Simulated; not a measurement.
# Br4N2C8As, PBE: a self-consistent calculation at fixed positions

Program: an electronic-structure code (development build), plane waves with its own PAW datasets. The cell is a crystal's, with a point defect. It was generated, and needn't be a real material.

## Input

Lengths are in Å, energies in eV and positions fractional. Keys for the starting density, mixing and convergence are left out.

```yaml
crystal:
  lattice:
    - [4.363324, 5.262528, 0.117531]
    - [3.950974, -4.933335, -0.000116]
    - [-0.075803, -0.079809, -6.855376]
  atoms:
    - { symbol: Br, position: [0.189045, 0.615184, 0.214565] }
    - { symbol: Br, position: [0.37916, 0.81745, 0.781651] }
    - { symbol: Br, position: [0.818447, 0.394219, 0.773242] }
    - { symbol: Br, position: [0.620123, 0.175685, 0.221202] }
    - { symbol: "N", position: [0.75448, 0.751388, 0.518126] }
    - { symbol: "N", position: [0.249228, 0.245594, 0.483713] }
    - { symbol: C, position: [0.82142, 0.826827, 0.365597] }
    - { symbol: C, position: [0.164778, 0.160874, 0.633822] }
    - { symbol: C, position: [0.921426, 0.923777, 0.179593] }
    - { symbol: C, position: [0.090758, 0.084594, 0.823326] }
    - { symbol: C, position: [0.083223, 0.832865, 0.092576] }
    - { symbol: C, position: [0.15897, 0.921408, 0.90535] }
    - { symbol: C, position: [0.91713, 0.160574, 0.899982] }
    - { symbol: C, position: [0.838015, 0.07393, 0.086114] }
    - { symbol: As, position: [0.622771, 0.661176, 0.07406] }
kpoints:
  mp_grid: { grid: [3, 3, 3], shift: [0.5, 0.5, 0.5] }
magnetization:
  spin_polarized: false
scf:
  occupations: { method: fermi_dirac }
  lower_state_search: "off"
hamiltonian:
  pseudopotentials: { kind: paw }
  xc: pbe
basis:
  ecutwfc: 420
```

## Result

- Free energy: -18754.0136 eV per cell, -1250.2676 eV per atom (its zero depends on the PAW datasets)
- Energy extrapolated to zero smearing: -18753.8971 eV per cell
- Valence electrons: 85
- k-points at the start of the run: 14
- Spin: not polarised

Electrons near each atom are the smooth valence density's integral over a sphere (radii in Å: Br 1.40, N 1.02, C 1.06, As 1.40). The spheres may overlap, only waves up to 11 Å⁻¹ are summed, and the values aren't ionic charges.

| Atom | Electrons |
|---|---|
| Br 1 | 6.21 |
| Br 2 | 6.09 |
| Br 3 | 6.12 |
| Br 4 | 6.06 |
| N 5 | 5.13 |
| N 6 | 4.99 |
| C 7 | 4.62 |
| C 8 | 4.53 |
| C 9 | 4.62 |
| C 10 | 4.77 |
| C 11 | 4.31 |
| C 12 | 4.47 |
| C 13 | 4.24 |
| C 14 | 4.43 |
| As 15 | 13.62 |

Long-wave Fourier components of the smooth valence density, as its integral over the cell times exp(-iG·r), in electrons:

| h k l | d, Å | Re | Im |
|---|---|---|---|
| 0 0 1 | 6.852 | 17.4 | -5.68 |
| 1 0 0 | 6.693 | 5.82 | 9.31 |
| 0 1 0 | 6.190 | 8.41 | 11.8 |
| 1 -1 0 | 5.085 | 16.1 | 2.91 |
| 1 0 -1 | 4.870 | -9.80 | 2.64 |
| 1 0 1 | 4.710 | 7.66 | 11.7 |
| 0 1 -1 | 4.604 | -8.38 | 6.89 |
| 0 1 1 | 4.583 | 10.5 | 12.4 |
| 1 1 0 | 4.146 | 4.39 | -11.8 |
| 1 -1 -1 | 4.126 | -3.67 | 7.76 |
| 1 -1 1 | 4.042 | 0.71 | -2.16 |
| 1 1 -1 | 3.585 | -1.97 | -10.3 |
| 1 1 1 | 3.511 | 34.9 | -8.03 |
| 0 0 2 | 3.426 | 1.24 | -8.78 |

This state isn't known to be the ground state.
